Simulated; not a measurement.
# P2Ni2Ca, a composed functional: a self-consistent calculation at fixed positions

Program: an electronic-structure code (development build), plane waves with its own PAW datasets. The cell is a known structure type with other elements put in, then strained and with its atoms displaced. It was generated, and needn't be a real material.

## Input

Lengths are in Å, energies in eV and positions fractional. Keys for the starting density, mixing and convergence are left out.

```yaml
crystal:
  lattice:
    - [0.008862, 3.653861, -0.064898]
    - [4.067433, 0.008862, 0.085966]
    - [1.926816, 1.915408, -4.792022]
  atoms:
    - { symbol: P, position: [0.397835, 0.368835, 0.268162] }
    - { symbol: P, position: [0.671728, 0.625808, 0.73364] }
    - { symbol: Ni, position: [0.781848, 0.264475, 0.502234] }
    - { symbol: Ni, position: [0.250233, 0.742162, 0.509784] }
    - { symbol: Ca, position: [0.995254, 0.021188, 0.986729] }
kpoints:
  mp_grid: { grid: [4, 3, 2], shift: [0, 0, 0] }
magnetization:
  spin_polarized: false
scf:
  occupations: { method: fermi_dirac }
hamiltonian:
  pseudopotentials: { kind: paw }
  xc: { exchange: pbesol, correlation: pbesol, exx: { coeff: 0.234 } }
basis:
  ecutwfc: 420
```

## Result

The hybrid ran on the mesh above. Its free energy and density were then corrected to a 5×5×4 mesh, by adding the change that a PBEsol run showed between the two meshes.

- Free energy: -14919.4931 eV per cell, -2983.8986 eV per atom (its zero depends on the PAW datasets)
- Valence electrons: 56
- k-points at the start of the run: 14
- Spin: not polarised

Electrons near each atom are the smooth valence density's integral over a sphere (radii in Å: P 1.39, Ni 1.38, Ca 1.40). The spheres may overlap, only waves up to 11 Å⁻¹ are summed, and the values aren't ionic charges.

| Atom | Electrons |
|---|---|
| P 1 | 5.00 |
| P 2 | 5.22 |
| Ni 3 | 18.38 |
| Ni 4 | 18.41 |
| Ca 5 | 8.58 |

Long-wave Fourier components of the smooth valence density, as its integral over the cell times exp(-iG·r), in electrons:

| h k l | d, Å | Re | Im |
|---|---|---|---|
| 0 0 1 | 4.797 | -25.1 | 1.86 |
| 0 1 0 | 3.804 | 0.87 | -0.93 |
| 0 1 1 | 3.684 | 4.68 | -0.45 |
| 1 0 1 | 3.454 | 1.01 | 1.73 |
| 1 0 0 | 3.374 | 6.27 | 0.53 |
| 1 1 1 | 2.724 | -17.7 | 3.42 |
| 1 -1 0 | 2.709 | -18.3 | 2.24 |
| 0 1 -1 | 2.569 | 9.00 | -0.96 |
| 0 1 2 | 2.461 | 5.74 | 0.22 |
| 1 0 2 | 2.449 | 7.29 | 0.31 |
| 1 -1 1 | 2.417 | 28.3 | -1.70 |
| 0 0 2 | 2.398 | 26.5 | -1.07 |
| 1 1 0 | 2.372 | 27.6 | -3.26 |
| 1 1 2 | 2.365 | 27.4 | -4.31 |

This state isn't known to be the ground state.
